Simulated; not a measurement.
# Ba2WNiO6, PBEsol: a self-consistent calculation at fixed positions

Program: an electronic-structure code (development build), plane waves with its own PAW datasets. The cell is a slab in vacuum. It was generated, and needn't be a real material.

## Input

Lengths are in Å, energies in eV and positions fractional. Keys for the starting density, mixing and convergence are left out.

```yaml
crystal:
  lattice:
    - [5.730408, 0.0, 0.0]
    - [-0.024676, -5.731033, 0.0]
    - [0.0, 0.0, 16.819921]
  atoms:
    - { symbol: Ba, position: [0.376165, 0.104833, 0.062988] }
    - { symbol: Ba, position: [0.892148, 0.605345, 0.059491] }
    - { symbol: W, position: [0.383349, 0.59351, 0.190538], spin: 1.0 }
    - { symbol: Ni, position: [0.892928, 0.084169, 0.177532], spin: -2.0 }
    - { symbol: O, position: [0.631035, 0.365601, 0.184057] }
    - { symbol: O, position: [0.872012, 0.118239, 0.055963] }
    - { symbol: O, position: [0.151064, 0.849362, 0.181649] }
    - { symbol: O, position: [0.377008, 0.649737, 0.063996] }
    - { symbol: O, position: [0.625229, 0.863961, 0.179242] }
    - { symbol: O, position: [0.124202, 0.366105, 0.186305] }
kpoints:
  mp_grid: { grid: [3, 3, 1], shift: [0.5, 0.5, 0.0] }
magnetization:
  spin_polarized: true
scf:
  occupations: { method: gaussian, width: 0.0232 }
hamiltonian:
  pseudopotentials: { kind: paw }
  xc: pbesol
basis:
  ecutwfc: 420
```

## Result

- Free energy: -31153.3738 eV per cell, -3115.3374 eV per atom (its zero depends on the PAW datasets)
- Energy extrapolated to zero smearing: -31153.3738 eV per cell
- Valence electrons: 88
- k-points at the start of the run: 5
- Spin: collinear
- Total spin moment of the cell: about -2.0 μB

Electrons near each atom are the smooth valence density's integral over a sphere (radii in Å: Ba 1.40, W 1.40, Ni 1.38, O 0.95). The spheres may overlap, only waves up to 11 Å⁻¹ are summed, and the values aren't ionic charges. The spin moments are the program's own, from other spheres that don't overlap.

| Atom | Electrons | Spin moment, μB |
|---|---|---|
| Ba 1 | 7.37 | 0.00 |
| Ba 2 | 7.35 | 0.00 |
| W 3 | 12.56 | 0.01 |
| Ni 4 | 17.48 | -1.46 |
| O 5 | 5.59 | -0.05 |
| O 6 | 5.51 | -0.18 |
| O 7 | 5.61 | -0.08 |
| O 8 | 5.54 | 0.00 |
| O 9 | 5.57 | -0.09 |
| O 10 | 5.59 | -0.04 |

Long-wave Fourier components of the smooth valence density, as its integral over the cell times exp(-iG·r), in electrons:

| h k l | d, Å | Re | Im |
|---|---|---|---|
| 0 0 1 | 16.820 | 51.4 | -62.2 |
| 0 0 2 | 8.410 | -14.6 | -59.7 |
| 0 1 0 | 5.731 | 5.36 | -0.96 |
| 1 0 0 | 5.730 | 4.41 | 2.03 |
| 0 0 3 | 5.607 | -36.9 | -8.47 |
| 0 1 1 | 5.425 | 2.67 | -4.26 |
| 0 1 -1 | 5.425 | 4.75 | 3.51 |
| 1 0 1 | 5.424 | 4.19 | -1.76 |
| 1 0 -1 | 5.424 | 1.28 | 4.77 |
| 0 1 2 | 4.736 | -1.79 | -4.17 |
| 0 1 -2 | 4.736 | 0.31 | 6.37 |
| 1 0 2 | 4.736 | 1.06 | -4.12 |
| 1 0 -2 | 4.736 | -3.40 | 3.35 |
| 0 0 4 | 4.205 | -4.39 | 23.2 |

This state isn't known to be the ground state.
